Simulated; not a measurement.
# Co2Sb2, PBE +U: a self-consistent calculation at fixed positions

Program: an electronic-structure code (development build), plane waves with its own PAW datasets. The cell is a known structure type with other elements put in, at an estimated volume. It was generated, and needn't be a real material.

## Input

Lengths are in Å, energies in eV and positions fractional. Keys for the starting density, mixing and convergence are left out.

```yaml
crystal:
  lattice:
    - [5.4753793, 2.73768965, 2.73768965]
    - [2.73768965, 5.4753793, 2.73768965]
    - [2.73768965, 2.73768965, 5.4753793]
  atoms:
    - { symbol: Co, position: [0.0, 0.0, 0.0], spin: 3.0 }
    - { symbol: Co, position: [0.5, 0.5, 0.5], spin: 3.0 }
    - { symbol: Sb, position: [0.25, 0.25, 0.25] }
    - { symbol: Sb, position: [0.75, 0.75, 0.75] }
kpoints:
  mp_grid: { grid: [5, 5, 5], shift: [0.0, 0.0, 0.0] }
magnetization:
  spin_polarized: true
scf:
  occupations: { method: gaussian, width: 0.0261 }
hamiltonian:
  pseudopotentials: { kind: paw }
  xc: pbe
  hubbard:
    sites: [{ species: Co, l: d, u_eff: 2.44 }]
    projectors: all-electron-ortho-atomic
basis:
  ecutwfc: 420
```

## Result

- Free energy: -23217.1617 eV per cell, -5804.2904 eV per atom (its zero depends on the PAW datasets)
- Energy extrapolated to zero smearing: -23217.1615 eV per cell
- Valence electrons: 64
- k-points at the start of the run: 63 (the crystal's symmetry wasn't imposed)
- Spin: collinear
- Total spin moment of the cell: about 3.3 μB

Electrons near each atom are the smooth valence density's integral over a sphere (radii in Å: Co 1.39, Sb 1.40). The spheres may overlap, only waves up to 11 Å⁻¹ are summed, and the values aren't ionic charges. The spin moments are the program's own, from other spheres that don't overlap.

| Atom | Electrons | Spin moment, μB |
|---|---|---|
| Co 1 | 16.40 | 1.76 |
| Co 2 | 16.40 | 1.76 |
| Sb 3 | 13.09 | -0.07 |
| Sb 4 | 13.09 | -0.07 |

Long-wave Fourier components of the smooth valence density, as the integral over the cell of the density times exp(-iG·r), in electrons:

| h k l | d, Å | Re | Im |
|---|---|---|---|
| 1 0 1 | 3.161 | 7.32 | 0.00 |
| 0 1 1 | 3.161 | 7.33 | 0.00 |
| 1 1 0 | 3.161 | 7.33 | 0.00 |
| 2 2 2 | 3.161 | 7.35 | 0.00 |
| 1 1 2 | 2.738 | 40.3 | 0.00 |
| 1 2 1 | 2.738 | 40.0 | 0.00 |
| 2 1 1 | 2.738 | 40.3 | 0.00 |
| 0 1 -1 | 1.936 | 29.9 | 0.00 |
| 1 0 -1 | 1.936 | 29.9 | 0.00 |
| 1 -1 0 | 1.936 | 29.9 | 0.00 |
| 3 2 3 | 1.936 | 29.9 | 0.00 |
| 3 3 2 | 1.936 | 29.9 | 0.00 |
| 2 3 3 | 1.936 | 29.9 | 0.00 |
| 3 1 2 | 1.651 | 6.95 | 0.00 |

This state isn't known to be the ground state.
